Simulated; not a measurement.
# AsBa3Te2O2, r2SCAN: a self-consistent calculation at fixed positions

Program: an electronic-structure code (development build), plane waves with its own PAW datasets. The cell is a crystal's, with a point defect. It was generated, and needn't be a real material.

## Input

Lengths are in Å, energies in eV and positions fractional. Keys for the starting density, mixing and convergence are left out.

```yaml
crystal:
  lattice:
    - [4.887818, 0.016794, -0.100839]
    - [0.016794, 5.081872, 0.048485]
    - [-0.1992, 0.095778, 9.841666]
  atoms:
    - { symbol: As, position: [0.750033, 0.720824, 0.163712] }
    - { symbol: Ba, position: [0.257177, 0.247702, 0.834696] }
    - { symbol: Ba, position: [0.235479, 0.720923, 0.494988] }
    - { symbol: Ba, position: [0.744496, 0.24625, 0.501712] }
    - { symbol: Te, position: [0.238061, 0.254902, 0.203679] }
    - { symbol: Te, position: [0.756391, 0.734968, 0.802627] }
    - { symbol: O, position: [0.774229, 0.76071, 0.403176] }
    - { symbol: O, position: [0.241845, 0.262983, 0.599066] }
kpoints:
  mp_grid: { grid: [4, 4, 2], shift: [0.5, 0.0, 0.0] }
magnetization:
  spin_polarized: false
scf:
  occupations: { method: fermi_dirac }
  lower_state_search: "off"
hamiltonian:
  pseudopotentials: { kind: paw }
  xc: r2scan
total_charge: -1
basis:
  ecutwfc: 500
```

## Result

- Free energy: -37884.8682 eV per cell, -4735.6085 eV per atom (its zero depends on the PAW datasets)
- Energy extrapolated to zero smearing: -37884.8388 eV per cell
- Valence electrons: 90
- k-points at the start of the run: 16
- Spin: not polarised

Electrons near each atom are the smooth valence density's integral over a sphere (radii in Å: As 1.40, Ba 1.40, Te 1.40, O 0.95). The spheres may overlap, only waves up to 11 Å⁻¹ are summed, and the values aren't ionic charges.

| Atom | Electrons |
|---|---|
| As 1 | 13.57 |
| Ba 2 | 7.46 |
| Ba 3 | 7.49 |
| Ba 4 | 7.44 |
| Te 5 | 14.06 |
| Te 6 | 14.23 |
| O 7 | 5.62 |
| O 8 | 5.72 |

Long-wave Fourier components of the smooth valence density, as its integral over the cell times exp(-iG·r), in electrons:

| h k l | d, Å | Re | Im |
|---|---|---|---|
| 0 0 1 | 9.834 | -6.13 | -5.12 |
| 0 1 0 | 5.081 | -4.97 | 5.93 |
| 0 0 2 | 4.917 | -13.7 | -4.84 |
| 1 0 0 | 4.885 | 2.68 | 6.27 |
| 0 1 1 | 4.550 | -2.30 | 4.57 |
| 0 1 -1 | 4.479 | 1.14 | 3.05 |
| 1 0 -1 | 4.448 | 1.11 | 4.84 |
| 1 0 1 | 4.305 | -2.90 | 2.95 |
| 0 1 2 | 3.568 | -7.58 | -0.29 |
| 1 0 -2 | 3.539 | 7.60 | -2.60 |
| 1 1 0 | 3.534 | -37.9 | -0.20 |
| 1 -1 0 | 3.509 | 37.5 | -1.94 |
| 0 1 -2 | 3.499 | 10.1 | -4.39 |
| 1 0 2 | 3.397 | -8.07 | -2.29 |

This state isn't known to be the ground state.
